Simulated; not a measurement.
# ErS2Rb, a composed functional: a self-consistent calculation at fixed positions

Program: an electronic-structure code (development build), plane waves with its own PAW datasets. The cell matches entry 4030787 of the Crystallography Open Database, at 1.043 times its volume per atom.

## Input

Lengths are in Å, energies in eV and positions fractional. Keys for the starting density, mixing and convergence are left out.

```yaml
crystal:
  lattice:
    - [2.04169369, 1.17877637, 7.70901142]
    - [-2.04169369, 1.17877637, 7.70901142]
    - [0.0, -2.35754259, 7.70901142]
  atoms:
    - { symbol: Er, position: [0.5, 0.5, 0.5], spin: 2.1 }
    - { symbol: S, position: [0.2311, 0.2311, 0.2311] }
    - { symbol: S, position: [0.7689, 0.7689, 0.7689] }
    - { symbol: Rb, position: [0.0, 0.0, 0.0] }
  symmetry: { detect: false, time_reversal: true }
kpoints:
  mp_grid: { grid: [3, 3, 3], shift: [0, 0, 0] }
magnetization:
  spin_polarized: true
scf:
  occupations: { method: gaussian, width: 0.0116 }
hamiltonian:
  pseudopotentials: { kind: paw }
  xc:
    exchange: pbe
    correlation: pbe
    exx: { coeff: 0.491, omega: 0.22 }
basis:
  ecutwfc: 420
```

## Result

The hybrid ran on the mesh above. Its free energy and density were then corrected to a 5×5×5 mesh, by adding the change that a PBE run showed between the two meshes.

- Free energy: -17175.1056 eV per cell, -4293.7764 eV per atom (its zero depends on the PAW datasets)
- Valence electrons: 43
- k-points at the start of the run: 14
- Spin: collinear
- Total spin moment of the cell: about 3.0 μB

Electrons near each atom are the smooth valence density's integral over a sphere (radii in Å: Er 1.40, S 1.32, Rb 1.40). The spheres may overlap, only waves up to 11 Å⁻¹ are summed, and the values aren't ionic charges. The spin moments are the program's own, from other spheres that don't overlap.

| Atom | Electrons | Spin moment, μB |
|---|---|---|
| Er 1 | 19.61 | 3.01 |
| S 2 | 5.42 | -0.01 |
| S 3 | 5.42 | -0.01 |
| Rb 4 | 7.48 | 0.00 |

Long-wave Fourier components of the smooth valence density, as its integral over the cell times exp(-iG·r), in electrons:

| h k l | d, Å | Re | Im |
|---|---|---|---|
| 1 1 1 | 7.709 | -16.2 | 0.00 |
| 2 2 2 | 3.854 | 16.0 | 0.00 |
| 0 0 1 | 3.496 | -9.78 | 0.00 |
| 0 1 0 | 3.496 | -9.78 | 0.00 |
| 1 0 0 | 3.496 | -9.78 | 0.00 |
| 1 1 0 | 3.382 | 13.8 | 0.00 |
| 0 1 1 | 3.382 | 13.8 | 0.00 |
| 1 0 1 | 3.382 | 13.8 | 0.00 |
| 1 2 1 | 3.017 | 23.5 | 0.00 |
| 2 1 1 | 3.017 | 23.5 | 0.00 |
| 1 1 2 | 3.017 | 23.4 | 0.00 |
| 2 2 1 | 2.809 | -7.22 | 0.00 |
| 1 2 2 | 2.809 | -7.22 | 0.00 |
| 2 1 2 | 2.809 | -7.22 | 0.00 |

This state isn't known to be the ground state. An open f shell has many self-consistent states, and a run often ends in a higher one.
